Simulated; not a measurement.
# Sb2Ir2, PBE: a self-consistent calculation at fixed positions

Program: an electronic-structure code (development build), plane waves with its own PAW datasets. The cell is a known structure type with other elements put in, then strained and with its atoms displaced. It was generated, and needn't be a real material.

## Input

Lengths are in Å, energies in eV and positions fractional. Keys for the starting density, mixing and convergence are left out.

```yaml
crystal:
  lattice:
    - [3.840941, -0.026976, 0.061581]
    - [-1.943832, 3.408897, 0.00741]
    - [0.08584, 0.061487, 5.452074]
  atoms:
    - { symbol: Sb, position: [0.29397, 0.685982, 0.252273] }
    - { symbol: Sb, position: [0.744242, 0.345174, 0.706132] }
    - { symbol: Ir, position: [0.896979, 0.992641, 0.976475] }
    - { symbol: Ir, position: [0.933143, 0.979142, 0.515774] }
kpoints:
  mp_grid: { grid: [5, 5, 4], shift: [0.0, 0.0, 0.0] }
magnetization:
  spin_polarized: false
scf:
  occupations: { method: fermi_dirac }
  lower_state_search: "off"
hamiltonian:
  pseudopotentials: { kind: paw }
  xc: pbe
basis:
  ecutwfc: 420
```

## Result

- Free energy: -36835.9705 eV per cell, -9208.9926 eV per atom (its zero depends on the PAW datasets)
- Energy extrapolated to zero smearing: -36835.9441 eV per cell
- Valence electrons: 64
- k-points at the start of the run: 51
- Spin: not polarised

Electrons near each atom are the smooth valence density's integral over a sphere (radii in Å: Sb 1.40, Ir 1.40). The spheres may overlap, only waves up to 11 Å⁻¹ are summed, and the values aren't ionic charges.

| Atom | Electrons |
|---|---|
| Sb 1 | 13.45 |
| Sb 2 | 14.09 |
| Ir 3 | 16.47 |
| Ir 4 | 16.84 |

Long-wave Fourier components of the smooth valence density, as the integral over the cell of the density times exp(-iG·r), in electrons:

| h k l | d, Å | Re | Im |
|---|---|---|---|
| 0 0 1 | 5.449 | -3.61 | 3.08 |
| 0 1 0 | 3.394 | 12.9 | 2.87 |
| 1 -1 0 | 3.363 | 4.41 | 9.84 |
| 1 0 0 | 3.321 | 15.7 | 11.5 |
| 0 1 1 | 2.911 | 16.0 | 2.11 |
| 1 0 1 | 2.886 | -18.9 | 3.69 |
| 1 -1 1 | 2.883 | 9.73 | 6.10 |
| 0 1 -1 | 2.852 | -13.0 | -0.11 |
| 1 -1 -1 | 2.841 | -8.43 | 1.81 |
| 1 0 -1 | 2.788 | 16.2 | -4.31 |
| 0 0 2 | 2.724 | 2.60 | -3.21 |
| 0 1 2 | 2.149 | 15.1 | 2.14 |
| 1 0 2 | 2.148 | 15.6 | 7.46 |
| 1 -1 2 | 2.134 | 17.5 | 7.34 |

This state isn't known to be the ground state.
